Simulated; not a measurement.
# RbTe, r2SCAN: a self-consistent calculation at fixed positions

Program: an electronic-structure code (development build), plane waves with its own PAW datasets. The cell is a known structure type with other elements put in, then strained and with its atoms displaced. It was generated, and needn't be a real material.

## Input

Lengths are in Å, energies in eV and positions fractional. Keys for the starting density, mixing and convergence are left out.

```yaml
crystal:
  lattice:
    - [-0.023614, 3.58408, 3.56824]
    - [3.527495, -0.014409, 3.559035]
    - [3.5306, 3.577981, -0.017515]
  atoms:
    - { symbol: Rb, position: [0.009485, 0.947462, 0.989176] }
    - { symbol: Te, position: [0.49463, 0.507122, 0.511394] }
kpoints:
  mp_grid: { grid: [4, 5, 5], shift: [0.0, 0.5, 0.0] }
magnetization:
  spin_polarized: false
scf:
  occupations: { method: fermi_dirac }
  lower_state_search: "off"
hamiltonian:
  pseudopotentials: { kind: paw }
  xc: r2scan
basis:
  ecutwfc: 500
```

## Result

- Free energy: -10273.7439 eV per cell, -5136.8720 eV per atom (its zero depends on the PAW datasets)
- Energy extrapolated to zero smearing: -10273.6611 eV per cell
- Valence electrons: 25
- k-points at the start of the run: 51
- Spin: not polarised

Electrons near each atom are the smooth valence density's integral over a sphere (radii in Å: Rb 1.40, Te 1.40). The spheres may overlap, only waves up to 11 Å⁻¹ are summed, and the values aren't ionic charges.

| Atom | Electrons |
|---|---|
| Rb 1 | 7.49 |
| Te 2 | 14.04 |

Long-wave Fourier components of the smooth valence density, as its integral over the cell times exp(-iG·r), in electrons:

| h k l | d, Å | Re | Im |
|---|---|---|---|
| 1 0 0 | 4.134 | -6.11 | -0.74 |
| 0 0 1 | 4.124 | -6.08 | 1.23 |
| 0 1 0 | 4.120 | -6.40 | 2.38 |
| 1 1 1 | 4.097 | -6.37 | 2.86 |
| 1 0 1 | 3.588 | 15.9 | -0.37 |
| 1 1 0 | 3.572 | 15.6 | 1.22 |
| 0 1 1 | 3.541 | 15.3 | 0.68 |
| 0 1 -1 | 2.535 | 11.0 | 1.05 |
| 2 1 1 | 2.529 | 11.0 | 0.50 |
| 1 -1 0 | 2.528 | 10.8 | -0.60 |
| 1 0 -1 | 2.524 | 11.0 | 0.42 |
| 1 1 2 | 2.513 | 10.7 | 0.05 |
| 1 2 1 | 2.505 | 10.3 | 0.96 |
| 2 0 1 | 2.164 | -4.27 | -0.09 |

This state isn't known to be the ground state.
